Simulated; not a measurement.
# TbF6Cs2, PBE +U: a self-consistent calculation at fixed positions

Program: an electronic-structure code (development build), plane waves with its own PAW datasets. The cell is a known structure type with other elements put in, at an estimated volume. It was generated, and needn't be a real material.

## Input

Lengths are in Å, energies in eV and positions fractional. Keys for the starting density, mixing and convergence are left out.

```yaml
crystal:
  lattice:
    - [3.22762986, 5.59041679, 0.0]
    - [-3.22762986, 5.59041679, 0.0]
    - [0.0, 0.0, 5.04537536]
  atoms:
    - { symbol: Tb, position: [0.0, 0.0, 0.0], spin: -5.0 }
    - { symbol: F, position: [0.16, 0.68, 0.198] }
    - { symbol: F, position: [0.16, 0.16, 0.198] }
    - { symbol: F, position: [0.68, 0.16, 0.198] }
    - { symbol: F, position: [0.84, 0.32, 0.802] }
    - { symbol: F, position: [0.32, 0.84, 0.802] }
    - { symbol: F, position: [0.84, 0.84, 0.802] }
    - { symbol: Cs, position: [0.3333, 0.3334, 0.692] }
    - { symbol: Cs, position: [0.6667, 0.6666, 0.308] }
kpoints:
  mp_grid: { grid: [3, 3, 4], shift: [0.0, 0.0, 0.0] }
magnetization:
  spin_polarized: true
scf:
  occupations: { method: fermi_dirac }
  lower_state_search: "off"
hamiltonian:
  pseudopotentials: { kind: paw }
  xc: pbe
  hubbard:
    projectors: all-electron-ortho-atomic
    sites:
      - { species: Tb, l: f, u_eff: 4.09 }
      - { species: F, l: p, u_eff: 0.0 }
    v: [{ species: [Tb, F], l: [f, p], v: 1.2, r_cut: 2.459 }]
basis:
  ecutwfc: 420
```

## Result

- Free energy: -26146.9607 eV per cell, -2905.2179 eV per atom (its zero depends on the PAW datasets)
- Valence electrons: 79
- Spin: collinear
- Total spin moment of the cell: about -7.0 μB

Electrons near each atom are the smooth valence density's integral over a sphere (radii in Å: Tb 1.40, F 0.96, Cs 1.40). The spheres may overlap, only waves up to 11 Å⁻¹ are summed, and the values aren't ionic charges. The spin moments are the program's own, from other spheres that don't overlap.

| Atom | Electrons | Spin moment, μB |
|---|---|---|
| Tb 1 | 17.29 | -6.36 |
| F 2 | 6.71 | -0.08 |
| F 3 | 6.71 | -0.08 |
| F 4 | 6.71 | -0.08 |
| F 5 | 6.71 | -0.08 |
| F 6 | 6.71 | -0.08 |
| F 7 | 6.71 | -0.08 |
| Cs 8 | 6.69 | 0.00 |
| Cs 9 | 6.69 | 0.00 |

Long-wave Fourier components of the smooth valence density, as the integral over the cell of the density times exp(-iG·r), in electrons:

| h k l | d, Å | Re | Im |
|---|---|---|---|
| 0 1 0 | 5.590 | 17.9 | 0.00 |
| 1 1 0 | 5.590 | 17.9 | 0.00 |
| 1 0 0 | 5.590 | 17.9 | 0.00 |
| 0 0 1 | 5.045 | 23.6 | 0.00 |
| 0 1 1 | 3.745 | 15.2 | 0.00 |
| 0 1 -1 | 3.745 | 19.2 | 0.00 |
| 1 1 1 | 3.745 | 19.2 | 0.00 |
| 1 1 -1 | 3.745 | 15.2 | 0.00 |
| 1 0 1 | 3.745 | 15.2 | 0.00 |
| 1 0 -1 | 3.745 | 19.2 | 0.00 |
| 1 2 0 | 3.228 | 7.57 | 0.00 |
| 1 -1 0 | 3.228 | 7.57 | 0.00 |
| 2 1 0 | 3.228 | 7.57 | 0.00 |
| 0 2 0 | 2.795 | -7.66 | 0.00 |

This state isn't known to be the ground state. An open f shell has many self-consistent states, and a run often ends in a higher one.
